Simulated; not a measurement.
# O6Ge2Cu2, a composed functional: a self-consistent calculation at fixed positions

Program: an electronic-structure code (development build), plane waves with its own PAW datasets. The cell is disordered. It was generated, and needn't be a real material.

## Input

Lengths are in Å, energies in eV and positions fractional. Keys for the starting density, mixing and convergence are left out.

```yaml
crystal:
  lattice:
    - [5.181829, 0.105824, 0.349762]
    - [0.497169, 4.650797, -0.33817]
    - [0.147342, 0.1228, 5.130285]
  atoms:
    - { symbol: O, position: [0.557033, 0.695884, 0.901061] }
    - { symbol: O, position: [0.557332, 0.284852, 0.858911] }
    - { symbol: O, position: [0.876733, 0.612148, 0.673126] }
    - { symbol: O, position: [0.746381, 0.564774, 0.337599] }
    - { symbol: Ge, position: [0.329858, 0.524807, 0.519862] }
    - { symbol: Ge, position: [0.39871, 0.003275, 0.261019] }
    - { symbol: Cu, position: [0.126421, 0.592215, 0.042191] }
    - { symbol: Cu, position: [0.889065, 0.109359, 0.511736] }
    - { symbol: O, position: [0.283538, 0.099781, 0.72059] }
    - { symbol: O, position: [0.783266, 0.975951, 0.984626] }
kpoints:
  mp_grid: { grid: [4, 4, 4], shift: [0.0, 0.5, 0.0] }
magnetization:
  spin_polarized: false
scf:
  occupations: { method: gaussian, width: 0.2491 }
  lower_state_search: "off"
hamiltonian:
  pseudopotentials: { kind: paw }
  xc: { exchange: b88, correlation: lyp }
basis:
  ecutwfc: 420
```

## Result

- Free energy: -25273.7688 eV per cell, -2527.3769 eV per atom (its zero depends on the PAW datasets)
- Energy extrapolated to zero smearing: -25273.6963 eV per cell
- Valence electrons: 102
- k-points at the start of the run: 32
- Spin: not polarised

Electrons near each atom are the smooth valence density's integral over a sphere (radii in Å: O 0.95, Ge 1.40, Cu 1.40). The spheres may overlap, only waves up to 11 Å⁻¹ are summed, and the values aren't ionic charges.

| Atom | Electrons |
|---|---|
| O 1 | 5.32 |
| O 2 | 5.31 |
| O 3 | 5.33 |
| O 4 | 5.36 |
| Ge 5 | 12.62 |
| Ge 6 | 12.59 |
| Cu 7 | 18.06 |
| Cu 8 | 17.98 |
| O 9 | 5.40 |
| O 10 | 5.33 |

Long-wave Fourier components of the smooth valence density, as the integral over the cell of the density times exp(-iG·r), in electrons:

| h k l | d, Å | Re | Im |
|---|---|---|---|
| 1 0 0 | 5.129 | 3.49 | -5.80 |
| 0 0 1 | 5.101 | -6.35 | -0.33 |
| 0 1 0 | 4.647 | -3.14 | 3.11 |
| 1 0 1 | 3.818 | -8.41 | -5.20 |
| 1 1 0 | 3.683 | 3.09 | 13.6 |
| 0 1 -1 | 3.539 | -14.1 | 20.1 |
| 1 0 -1 | 3.444 | 2.96 | -9.18 |
| 0 1 1 | 3.341 | -3.92 | 11.6 |
| 1 -1 0 | 3.246 | -9.13 | 11.6 |
| 1 1 1 | 3.027 | -20.9 | 18.8 |
| 1 1 -1 | 2.947 | -13.5 | 5.85 |
| 1 -1 1 | 2.880 | -18.3 | 1.91 |
| 1 -1 -1 | 2.617 | -13.9 | -22.3 |
| 2 0 0 | 2.565 | -5.18 | 17.3 |

This state isn't known to be the ground state.
